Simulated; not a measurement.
# Ca6Sn7Cu2, a composed functional: a self-consistent calculation at fixed positions

Program: an electronic-structure code (development build), plane waves with its own PAW datasets. The cell is a crystal's, with a point defect. It was generated, and needn't be a real material.

## Input

Lengths are in Å, energies in eV and positions fractional. Keys for the starting density, mixing and convergence are left out.

```yaml
crystal:
  lattice:
    - [0.029031, 4.351655, -0.019746]
    - [6.960984, -2.130485, 0.05391]
    - [0.764078, 0.058877, -12.335181]
  atoms:
    - { symbol: Ca, position: [0.627337, 0.266175, 9.4e-05] }
    - { symbol: Sn, position: [0.401537, 0.702572, 0.997309] }
    - { symbol: Ca, position: [0.481163, 0.929953, 0.685414] }
    - { symbol: Ca, position: [0.548316, 0.068634, 0.308565] }
    - { symbol: Ca, position: [0.173661, 0.391644, 0.693679] }
    - { symbol: Ca, position: [0.786287, 0.620761, 0.30709] }
    - { symbol: Cu, position: [0.857833, 0.676759, 0.608891] }
    - { symbol: Cu, position: [0.19426, 0.359166, 0.395011] }
    - { symbol: Sn, position: [0.803134, 0.627047, 0.826552] }
    - { symbol: Sn, position: [0.146122, 0.355494, 0.187527] }
    - { symbol: Sn, position: [0.979007, 0.007074, 0.878689] }
    - { symbol: Ca, position: [0.015796, 0.980293, 0.130502] }
    - { symbol: Sn, position: [0.656254, 0.310118, 0.518474] }
    - { symbol: Sn, position: [0.344247, 0.670955, 0.480886] }
    - { symbol: Sn, position: [0.029926, 0.009758, 0.509178] }
kpoints:
  mp_grid: { grid: [4, 3, 2], shift: [0.0, 0.0, 0.5] }
magnetization:
  spin_polarized: false
scf:
  occupations: { method: fermi_dirac }
  lower_state_search: "off"
hamiltonian:
  pseudopotentials: { kind: paw }
  xc:
    exchange: { pbe: { weight: 1.0, kappa: 1.253, mu: 0.1458 } }
    correlation: pbe
basis:
  ecutwfc: 420
```

## Result

- Free energy: -65727.2812 eV per cell, -4381.8187 eV per atom (its zero depends on the PAW datasets)
- Energy extrapolated to zero smearing: -65727.1499 eV per cell
- Valence electrons: 196
- k-points at the start of the run: 12
- Spin: not polarised

Electrons near each atom are the smooth valence density's integral over a sphere (radii in Å: Ca 1.40, Sn 1.40, Cu 1.40). The spheres may overlap, only waves up to 11 Å⁻¹ are summed, and the values aren't ionic charges.

| Atom | Electrons |
|---|---|
| Ca 1 | 8.45 |
| Sn 2 | 12.15 |
| Ca 3 | 8.52 |
| Ca 4 | 8.54 |
| Ca 5 | 8.48 |
| Ca 6 | 8.52 |
| Cu 7 | 18.66 |
| Cu 8 | 18.76 |
| Sn 9 | 12.36 |
| Sn 10 | 12.42 |
| Sn 11 | 12.34 |
| Ca 12 | 8.62 |
| Sn 13 | 12.40 |
| Sn 14 | 12.44 |
| Sn 15 | 12.36 |

Long-wave Fourier components of the smooth valence density, as its integral over the cell times exp(-iG·r), in electrons:

| h k l | d, Å | Re | Im |
|---|---|---|---|
| 0 0 1 | 12.339 | -32.6 | 3.00 |
| 0 1 0 | 6.965 | -14.6 | 4.17 |
| 0 1 1 | 6.214 | -12.7 | 7.23 |
| 0 0 2 | 6.170 | 23.6 | 3.57 |
| 0 1 -1 | 5.926 | 42.4 | -0.60 |
| 0 1 2 | 4.751 | 11.0 | 0.18 |
| 0 1 -2 | 4.496 | -7.70 | 5.67 |
| 1 0 0 | 4.168 | 19.3 | -1.40 |
| 1 -1 0 | 4.138 | 22.4 | 6.19 |
| 0 0 3 | 4.113 | -4.47 | 8.17 |
| 1 0 1 | 3.980 | -26.4 | 8.38 |
| 1 -1 -1 | 3.933 | -20.7 | 2.65 |
| 1 0 -1 | 3.919 | 16.9 | 0.28 |
| 1 -1 1 | 3.914 | 18.8 | 5.92 |

This state isn't known to be the ground state.
